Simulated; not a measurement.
# Sr2Cd2Si2Se8, a composed functional: a self-consistent calculation at fixed positions

Program: an electronic-structure code (development build), plane waves with its own PAW datasets. The cell is a known structure type with other elements put in, at an estimated volume. It was generated, and needn't be a real material.

## Input

Lengths are in Å, energies in eV and positions fractional. Keys for the starting density, mixing and convergence are left out.

```yaml
crystal:
  lattice:
    - [-10.664604, 0.0, 0.0]
    - [0.0, -5.26644, 3.303433]
    - [0.0, 5.26644, 3.303433]
  atoms:
    - { symbol: Sr, position: [0.0, 0.0, 0.0] }
    - { symbol: Sr, position: [0.5, 0.0, 0.0] }
    - { symbol: Cd, position: [0.25, 0.61211, 0.27383] }
    - { symbol: Cd, position: [0.75, 0.27383, 0.61211] }
    - { symbol: Si, position: [0.25, 0.2701, 0.7057] }
    - { symbol: Si, position: [0.75, 0.7057, 0.2701] }
    - { symbol: Se, position: [0.5834, 0.9133, 0.4641] }
    - { symbol: Se, position: [0.4166, 0.4641, 0.9133] }
    - { symbol: Se, position: [0.9166, 0.9133, 0.4641] }
    - { symbol: Se, position: [0.0834, 0.4641, 0.9133] }
    - { symbol: Se, position: [0.25, 0.9147, 0.7091] }
    - { symbol: Se, position: [0.75, 0.7091, 0.9147] }
    - { symbol: Se, position: [0.25, 0.1958, 0.3282] }
    - { symbol: Se, position: [0.75, 0.3282, 0.1958] }
kpoints:
  mp_grid: { grid: [2, 3, 3], shift: [0.0, 0.0, 0.0] }
magnetization:
  spin_polarized: false
scf:
  occupations: { method: cold, width: 0.2554 }
  lower_state_search: "off"
hamiltonian:
  pseudopotentials: { kind: paw }
  xc: { exchange: r2scan, correlation: pbesol }
basis:
  ecutwfc: 500
```

## Result

- Free energy: -68849.6611 eV per cell, -4917.8329 eV per atom (its zero depends on the PAW datasets)
- Energy extrapolated to zero smearing: -68849.6611 eV per cell
- Valence electrons: 196
- k-points at the start of the run: 8
- Spin: not polarised

Electrons near each atom are the smooth valence density's integral over a sphere (radii in Å: Sr 1.40, Cd 1.40, Si 1.40, Se 1.40). The spheres may overlap, only waves up to 11 Å⁻¹ are summed, and the values aren't ionic charges.

| Atom | Electrons |
|---|---|
| Sr 1 | 7.99 |
| Sr 2 | 7.99 |
| Cd 3 | 18.70 |
| Cd 4 | 18.70 |
| Si 5 | 4.00 |
| Si 6 | 4.00 |
| Se 7 | 15.24 |
| Se 8 | 15.24 |
| Se 9 | 15.24 |
| Se 10 | 15.24 |
| Se 11 | 15.30 |
| Se 12 | 15.30 |
| Se 13 | 15.26 |
| Se 14 | 15.26 |

Long-wave Fourier components of the smooth valence density, as its integral over the cell times exp(-iG·r), in electrons:

| h k l | d, Å | Re | Im |
|---|---|---|---|
| 0 0 1 | 5.597 | 1.29 | -2.57 |
| 0 1 0 | 5.597 | 1.29 | -2.57 |
| 2 0 0 | 5.332 | -53.0 | 0.00 |
| 0 1 -1 | 5.266 | -34.8 | 0.00 |
| 1 0 1 | 4.956 | -5.74 | -8.82 |
| 1 0 -1 | 4.956 | 5.74 | -8.82 |
| 1 1 0 | 4.956 | 5.74 | 8.82 |
| 1 -1 0 | 4.956 | -5.74 | 8.82 |
| 1 1 -1 | 4.722 | -24.0 | 0.00 |
| 1 -1 1 | 4.722 | 24.0 | 0.00 |
| 2 0 1 | 3.861 | 19.1 | 13.4 |
| 2 0 -1 | 3.861 | 19.1 | -13.4 |
| 2 1 0 | 3.861 | 19.1 | 13.4 |
| 2 -1 0 | 3.861 | 19.1 | -13.4 |

This state isn't known to be the ground state.
